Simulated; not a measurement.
# Sr2PdO3, a composed functional: a self-consistent calculation at fixed positions

Program: an electronic-structure code (development build), plane waves with its own PAW datasets. The cell is strained, with displaced atoms. It was generated, and needn't be a real material.

## Input

Lengths are in Å, energies in eV and positions fractional. Keys for the starting density, mixing and convergence are left out.

```yaml
crystal:
  lattice:
    - [-0.035431, 3.628327, 0.078513]
    - [4.004523, -0.03969, -0.031632]
    - [2.035699, 1.652091, -6.30763]
  atoms:
    - { symbol: Sr, position: [0.382197, 0.358274, 0.302523] }
    - { symbol: Sr, position: [0.676016, 0.679042, 0.701886] }
    - { symbol: Pd, position: [0.975855, 0.003119, 0.977397], spin: 1.0 }
    - { symbol: O, position: [0.991582, 0.502882, 0.998321] }
    - { symbol: O, position: [0.162034, 0.113305, 0.697595] }
    - { symbol: O, position: [0.817489, 0.807859, 0.35974] }
kpoints:
  mp_grid: { grid: [3, 3, 2], shift: [0, 0, 0] }
magnetization:
  spin_polarized: true
scf:
  occupations: { method: fermi_dirac }
hamiltonian:
  pseudopotentials: { kind: paw }
  xc:
    exchange: pbe
    correlation: pbe
    exx: { coeff: 0.173, omega: 0.279 }
basis:
  ecutwfc: 420
```

## Result

The hybrid ran on the mesh above. Its free energy and density were then corrected to a 5×5×3 mesh, by adding the change that a PBE run showed between the two meshes.

- Free energy: -15772.0729 eV per cell, -2628.6788 eV per atom (its zero depends on the PAW datasets)
- Valence electrons: 56
- k-points at the start of the run: 10
- Spin: collinear, with every site's spin moment under 0.01 μB

Electrons near each atom are the smooth valence density's integral over a sphere (radii in Å: Sr 1.40, Pd 1.40, O 0.95). The spheres may overlap, only waves up to 11 Å⁻¹ are summed, and the values aren't ionic charges.

| Atom | Electrons |
|---|---|
| Sr 1 | 8.06 |
| Sr 2 | 8.28 |
| Pd 3 | 17.87 |
| O 4 | 5.73 |
| O 5 | 5.78 |
| O 6 | 5.64 |

Long-wave Fourier components of the smooth valence density, as the integral over the cell of the density times exp(-iG·r), in electrons:

| h k l | d, Å | Re | Im |
|---|---|---|---|
| 0 0 1 | 6.326 | 11.1 | 3.39 |
| 0 1 1 | 3.834 | 5.22 | 2.91 |
| 0 1 0 | 3.800 | 7.79 | 2.13 |
| 1 0 0 | 3.526 | 15.7 | 3.84 |
| 1 0 1 | 3.445 | 16.2 | 4.50 |
| 0 0 2 | 3.163 | 3.61 | 5.46 |
| 0 1 2 | 2.926 | 5.94 | 2.75 |
| 0 1 -1 | 2.882 | 7.22 | -6.25 |
| 1 0 -1 | 2.811 | 14.8 | -3.12 |
| 1 -1 0 | 2.713 | 22.7 | -0.54 |
| 1 0 2 | 2.691 | 13.2 | 5.53 |
| 1 1 1 | 2.662 | 21.7 | 1.28 |
| 1 -1 -1 | 2.534 | -0.52 | 0.14 |
| 1 1 0 | 2.473 | -0.13 | 0.76 |

This state isn't known to be the ground state.
